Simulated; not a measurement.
# F6Br2, r2SCAN: a self-consistent calculation at fixed positions

Program: an electronic-structure code (development build), plane waves with its own PAW datasets. The cell is strained, with displaced atoms. It was generated, and needn't be a real material.

## Input

Lengths are in Å, energies in eV and positions fractional. Keys for the starting density, mixing and convergence are left out.

```yaml
crystal:
  lattice:
    - [2.707004, 3.508514, 0.007651]
    - [2.739637, -3.532257, 0.02147]
    - [-0.036294, 0.012531, -6.820184]
  atoms:
    - { symbol: F, position: [0.126065, 0.873256, 0.04311] }
    - { symbol: F, position: [0.885434, 0.134366, 0.568945] }
    - { symbol: F, position: [0.585578, 0.437775, 0.822454] }
    - { symbol: F, position: [0.440731, 0.599552, 0.297578] }
    - { symbol: F, position: [0.23926, 0.73631, 0.705562] }
    - { symbol: F, position: [0.785255, 0.235715, 0.191875] }
    - { symbol: Br, position: [0.307188, 0.66096, 0.926504] }
    - { symbol: Br, position: [0.672069, 0.327536, 0.43916] }
kpoints:
  mp_grid: { grid: [4, 4, 3], shift: [0.0, 0.0, 0.5] }
magnetization:
  spin_polarized: false
scf:
  occupations: { method: fermi_dirac }
  lower_state_search: "off"
hamiltonian:
  pseudopotentials: { kind: paw }
  xc: r2scan
basis:
  ecutwfc: 500
```

## Result

- Free energy: -10432.2402 eV per cell, -1304.0300 eV per atom (its zero depends on the PAW datasets)
- Energy extrapolated to zero smearing: -10432.2399 eV per cell
- Valence electrons: 56
- k-points at the start of the run: 26
- Spin: not polarised

Electrons near each atom are the smooth valence density's integral over a sphere (radii in Å: F 0.96, Br 1.40). The spheres may overlap, only waves up to 11 Å⁻¹ are summed, and the values aren't ionic charges.

| Atom | Electrons |
|---|---|
| F 1 | 6.87 |
| F 2 | 6.77 |
| F 3 | 6.72 |
| F 4 | 6.66 |
| F 5 | 6.86 |
| F 6 | 6.63 |
| Br 7 | 8.38 |
| Br 8 | 6.83 |

Long-wave Fourier components of the smooth valence density, as its integral over the cell times exp(-iG·r), in electrons:

| h k l | d, Å | Re | Im |
|---|---|---|---|
| 0 0 1 | 6.820 | 1.77 | 1.15 |
| 0 1 0 | 4.327 | -6.57 | 0.95 |
| 1 0 0 | 4.289 | -3.87 | 0.30 |
| 0 1 -1 | 3.671 | 4.66 | 8.69 |
| 1 0 -1 | 3.641 | -5.77 | -8.19 |
| 0 1 1 | 3.636 | -5.43 | 6.64 |
| 1 0 1 | 3.621 | 5.89 | -6.76 |
| 1 -1 0 | 3.520 | -8.40 | 2.03 |
| 0 0 2 | 3.410 | -4.50 | -1.55 |
| 1 -1 1 | 3.133 | 4.38 | -9.23 |
| 1 -1 -1 | 3.123 | -4.31 | -8.40 |
| 1 1 0 | 2.723 | 33.9 | -2.20 |
| 0 1 -2 | 2.692 | 12.2 | 10.8 |
| 1 0 -2 | 2.677 | 9.27 | 12.8 |

This state isn't known to be the ground state.
